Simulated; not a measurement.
# ZnNa6Si, r2SCAN: a self-consistent calculation at fixed positions

Program: an electronic-structure code (development build), plane waves with its own PAW datasets. The cell is a known structure type with other elements put in, then strained and with its atoms displaced. It was generated, and needn't be a real material.

## Input

Lengths are in Å, energies in eV and positions fractional. Keys for the starting density, mixing and convergence are left out.

```yaml
crystal:
  lattice:
    - [5.988567, -0.095788, -0.118724]
    - [-3.077239, 5.232588, 0.075636]
    - [-3.126646, 1.792699, 5.402713]
  atoms:
    - { symbol: Zn, position: [0.483455, 0.49401, 0.485447] }
    - { symbol: Na, position: [0.409421, 0.963974, 0.242915] }
    - { symbol: Na, position: [0.007284, 0.188391, 0.252454] }
    - { symbol: Na, position: [0.815347, 0.590576, 0.245055] }
    - { symbol: Na, position: [0.60965, 0.051691, 0.753075] }
    - { symbol: Na, position: [0.999989, 0.813485, 0.754137] }
    - { symbol: Na, position: [0.220365, 0.438348, 0.741015] }
    - { symbol: Si, position: [0.997959, 0.00405, 0.989548] }
kpoints:
  mp_grid: { grid: [4, 4, 4], shift: [0.0, 0.5, 0.0] }
magnetization:
  spin_polarized: false
scf:
  occupations: { method: fermi_dirac, width: 0.0785 }
  lower_state_search: "off"
hamiltonian:
  pseudopotentials: { kind: paw }
  xc: r2scan
basis:
  ecutwfc: 500
```

## Result

- Free energy: -12889.2837 eV per cell, -1611.1605 eV per atom (its zero depends on the PAW datasets)
- Energy extrapolated to zero smearing: -12889.2535 eV per cell
- Valence electrons: 70
- k-points at the start of the run: 32
- Spin: not polarised

Electrons near each atom are the smooth valence density's integral over a sphere (radii in Å: Zn 1.40, Na 1.40, Si 1.40). The spheres may overlap, only waves up to 11 Å⁻¹ are summed, and the values aren't ionic charges.

| Atom | Electrons |
|---|---|
| Zn 1 | 11.16 |
| Na 2 | 8.62 |
| Na 3 | 8.53 |
| Na 4 | 8.58 |
| Na 5 | 8.69 |
| Na 6 | 8.53 |
| Na 7 | 8.55 |
| Si 8 | 3.57 |

Long-wave Fourier components of the smooth valence density, as its integral over the cell times exp(-iG·r), in electrons:

| h k l | d, Å | Re | Im |
|---|---|---|---|
| 0 0 1 | 5.335 | -7.24 | -0.78 |
| 1 -1 -1 | 5.048 | -1.63 | -0.99 |
| 0 1 0 | 4.923 | -0.47 | 0.02 |
| 1 0 0 | 4.826 | -0.01 | -1.16 |
| 1 0 -1 | 4.370 | 7.13 | 1.63 |
| 0 1 1 | 4.361 | 10.2 | 1.26 |
| 1 -1 0 | 4.319 | 7.16 | 0.75 |
| 1 -1 -2 | 3.242 | 14.7 | -1.45 |
| 0 1 -1 | 3.159 | 13.2 | 0.66 |
| 1 0 1 | 3.104 | 13.9 | 1.31 |
| 1 -2 -1 | 3.034 | -9.94 | -0.89 |
| 2 -1 -1 | 2.991 | -11.9 | 1.54 |
| 1 1 0 | 2.952 | -3.16 | 3.78 |
| 1 0 -2 | 2.751 | -12.6 | 0.08 |

This state isn't known to be the ground state.
